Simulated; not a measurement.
# CdNi3N, PBE: a self-consistent calculation at fixed positions

Program: an electronic-structure code (development build), plane waves with its own PAW datasets. The cell matches entry 1563188 of the Crystallography Open Database, at 0.985 times its volume per atom.

## Input

Lengths are in Å, energies in eV and positions fractional. Keys for the starting density, mixing and convergence are left out.

```yaml
crystal:
  lattice:
    - [3.829253, 0.0, 0.0]
    - [0.0, 3.829253, 0.0]
    - [0.0, 0.0, 3.829253]
  atoms:
    - { symbol: Cd, position: [0.0, 0.0, 0.0] }
    - { symbol: Ni, position: [0.0, 0.5, 0.5] }
    - { symbol: Ni, position: [0.5, 0.0, 0.5] }
    - { symbol: Ni, position: [0.5, 0.5, 0.0] }
    - { symbol: "N", position: [0.5, 0.5, 0.5] }
kpoints:
  mp_grid: { grid: [5, 5, 5], shift: [0.5, 0.5, 0.5] }
magnetization:
  spin_polarized: false
scf:
  occupations: { method: fermi_dirac }
  lower_state_search: "off"
hamiltonian:
  pseudopotentials: { kind: paw }
  xc: pbe
basis:
  ecutwfc: 420
```

## Result

- Free energy: -26157.9544 eV per cell, -5231.5909 eV per atom (its zero depends on the PAW datasets)
- Energy extrapolated to zero smearing: -26157.8941 eV per cell
- Valence electrons: 79
- k-points at the start of the run: 10
- Spin: not polarised

Electrons near each atom are the smooth valence density's integral over a sphere (radii in Å: Cd 1.40, Ni 1.38, N 1.02). The spheres may overlap, only waves up to 11 Å⁻¹ are summed, and the values aren't ionic charges.

| Atom | Electrons |
|---|---|
| Cd 1 | 19.11 |
| Ni 2 | 18.20 |
| Ni 3 | 18.20 |
| Ni 4 | 18.20 |
| N 5 | 5.08 |

Long-wave Fourier components of the smooth valence density, as its integral over the cell times exp(-iG·r), in electrons:

| h k l | d, Å | Re | Im |
|---|---|---|---|
| 0 0 1 | 3.829 | -3.40 | 0.00 |
| 0 1 0 | 3.829 | -3.40 | 0.00 |
| 1 0 0 | 3.829 | -3.40 | 0.00 |
| 0 1 1 | 2.708 | 2.54 | 0.00 |
| 0 1 -1 | 2.708 | 2.54 | 0.00 |
| 1 0 1 | 2.708 | 2.54 | 0.00 |
| 1 0 -1 | 2.708 | 2.54 | 0.00 |
| 1 1 0 | 2.708 | 2.54 | 0.00 |
| 1 -1 0 | 2.708 | 2.54 | 0.00 |
| 1 1 1 | 2.211 | 41.9 | 0.00 |
| 1 1 -1 | 2.211 | 41.9 | 0.00 |
| 1 -1 1 | 2.211 | 41.9 | 0.00 |
| 1 -1 -1 | 2.211 | 41.9 | 0.00 |
| 0 0 2 | 1.915 | 40.9 | 0.00 |

This state isn't known to be the ground state.
